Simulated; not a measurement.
# O3CrEr, PBE with spin-orbit coupling: a self-consistent calculation at fixed positions

Program: an electronic-structure code (development build), plane waves with its own PAW datasets. The cell is a known structure type with other elements put in, at an estimated volume. It was generated, and needn't be a real material.

## Input

Lengths are in Å, energies in eV and positions fractional. Keys for the starting density, mixing and convergence are left out.

```yaml
crystal:
  lattice:
    - [3.810231, 0.0, 0.0]
    - [0.0, 3.810231, 0.0]
    - [0.0, 0.0, 3.810231]
  atoms:
    - { symbol: O, position: [0.5, 0.5, 0.0] }
    - { symbol: O, position: [0.0, 0.5, 0.5] }
    - { symbol: O, position: [0.5, 0.0, 0.5] }
    - { symbol: Cr, position: [0.5, 0.5, 0.5], spin: 3, spin_axis: [0.81572, -0.56, -0.14492] }
    - { symbol: Er, position: [0.0, 0.0, 0.0], spin: 3, spin_axis: [0.81572, -0.56, -0.14492] }
kpoints:
  mp_grid: { grid: [5, 5, 5], shift: [0.0, 0.0, 0.0] }
magnetization:
  noncollinear: true
  spin_orbit: true
scf:
  occupations: { method: fermi_dirac }
hamiltonian:
  pseudopotentials: { kind: paw_fr }
  xc: pbe
basis:
  ecutwfc: 420
```

## Result

- Free energy: -17186.6269 eV per cell, -3437.3254 eV per atom (its zero depends on the PAW datasets)
- Energy extrapolated to zero smearing: -17186.5472 eV per cell
- Valence electrons: 54
- k-points at the start of the run: 63
- Spin: spinor wavefunctions
- Total spin moment of the cell: about (0.2, -0.2, -0.2) μB

Electrons near each atom are the smooth valence density's integral over a sphere (radii in Å: O 0.95, Cr 1.40, Er 1.40). The spheres may overlap, only waves up to 11 Å⁻¹ are summed, and the values aren't ionic charges. The spin moments are the program's own, under a smooth weight round each atom that overlaps its neighbours', so an atom can show some of a neighbour's spin and they needn't add up to the total.

| Atom | Electrons | Spin moment (x, y, z), μB |
|---|---|---|
| O 1 | 5.75 | 0.17, -0.18, -0.17 |
| O 2 | 5.75 | 0.17, -0.18, -0.17 |
| O 3 | 5.75 | 0.17, -0.18, -0.17 |
| Cr 4 | 14.84 | 1.25, -1.28, -1.20 |
| Er 5 | 19.74 | -1.24, 1.26, 1.21 |

Long-wave Fourier components of the smooth valence density, as the integral over the cell of the density times exp(-iG·r), in electrons:

| h k l | d, Å | Re | Im |
|---|---|---|---|
| 0 0 1 | 3.810 | 0.83 | 0.00 |
| 0 1 0 | 3.810 | 0.83 | 0.00 |
| 1 0 0 | 3.810 | 0.83 | 0.00 |
| 0 1 1 | 2.694 | 17.9 | 0.00 |
| 0 1 -1 | 2.694 | 17.9 | 0.00 |
| 1 0 1 | 2.694 | 17.9 | 0.00 |
| 1 0 -1 | 2.694 | 17.9 | 0.00 |
| 1 1 0 | 2.694 | 17.9 | 0.00 |
| 1 -1 0 | 2.694 | 17.9 | 0.00 |
| 1 1 1 | 2.200 | 14.3 | 0.00 |
| 1 1 -1 | 2.200 | 14.3 | 0.00 |
| 1 -1 1 | 2.200 | 14.3 | 0.00 |
| 1 -1 -1 | 2.200 | 14.4 | 0.00 |
| 0 0 2 | 1.905 | 24.3 | 0.00 |

This state isn't known to be the ground state. An open f shell has many self-consistent states, and a run often ends in a higher one.
